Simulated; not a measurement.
# F6CrCs2, a composed functional: a self-consistent calculation at fixed positions

Program: an electronic-structure code (development build), plane waves with its own PAW datasets. The cell is a slab in vacuum. It was generated, and needn't be a real material.

## Input

Lengths are in Å, energies in eV and positions fractional. Keys for the starting density, mixing and convergence are left out.

```yaml
crystal:
  lattice:
    - [6.419137, 0.0, 0.0]
    - [3.228465, 5.561956, 0.0]
    - [0.0, 0.0, 19.74307775]
  atoms:
    - { symbol: F, position: [0.040609, 0.410234, 0.55467066] }
    - { symbol: F, position: [0.418516, 0.043862, 0.55391897] }
    - { symbol: F, position: [0.298461, 0.915787, 0.45177731] }
    - { symbol: F, position: [0.905674, 0.286815, 0.44941223] }
    - { symbol: F, position: [0.285612, 0.285971, 0.45222131] }
    - { symbol: F, position: [0.047772, 0.037887, 0.549746] }
    - { symbol: Cr, position: [0.177972, 0.165788, 0.49856397] }
    - { symbol: Cs, position: [0.487742, 0.503821, 0.56946936] }
    - { symbol: Cs, position: [0.827779, 0.838041, 0.43053065] }
kpoints:
  mp_grid: { grid: [3, 3, 1], shift: [0.5, 0.0, 0.0] }
magnetization:
  spin_polarized: false
scf:
  occupations: { method: fermi_dirac }
  lower_state_search: "off"
hamiltonian:
  pseudopotentials: { kind: paw }
  xc: { exchange: b88, correlation: lda }
efield:
  axis: 3
  dipole_correction: true
basis:
  ecutwfc: 420
```

## Result

- Free energy: -19844.3450 eV per cell, -2204.9272 eV per atom (its zero depends on the PAW datasets)
- Energy extrapolated to zero smearing: -19844.1596 eV per cell
- Valence electrons: 74
- k-points at the start of the run: 5
- Spin: not polarised

Electrons near each atom are the smooth valence density's integral over a sphere (radii in Å: F 0.96, Cr 1.40, Cs 1.40). The spheres may overlap, only waves up to 11 Å⁻¹ are summed, and the values aren't ionic charges.

| Atom | Electrons |
|---|---|
| F 1 | 6.78 |
| F 2 | 6.79 |
| F 3 | 6.83 |
| F 4 | 6.76 |
| F 5 | 6.93 |
| F 6 | 6.79 |
| Cr 7 | 17.80 |
| Cs 8 | 6.69 |
| Cs 9 | 6.69 |

Long-wave Fourier components of the smooth valence density, as its integral over the cell times exp(-iG·r), in electrons:

| h k l | d, Å | Re | Im |
|---|---|---|---|
| 0 0 1 | 19.743 | -69.4 | 0.41 |
| 0 0 2 | 9.871 | 56.8 | -0.65 |
| 0 0 3 | 6.581 | -39.3 | 0.59 |
| 1 1 0 | 5.568 | -12.7 | -21.1 |
| 0 1 0 | 5.562 | 13.1 | -21.4 |
| 1 0 0 | 5.552 | 11.1 | -21.6 |
| 1 1 1 | 5.359 | 13.6 | 22.6 |
| 1 1 -1 | 5.359 | 11.3 | 18.8 |
| 0 1 1 | 5.354 | -11.4 | 18.5 |
| 0 1 -1 | 5.354 | -14.2 | 23.4 |
| 1 0 1 | 5.344 | -8.87 | 19.0 |
| 1 0 -1 | 5.344 | -12.8 | 23.5 |
| 0 0 4 | 4.936 | 20.6 | -0.20 |
| 1 1 2 | 4.850 | -13.2 | -22.4 |

This state isn't known to be the ground state.
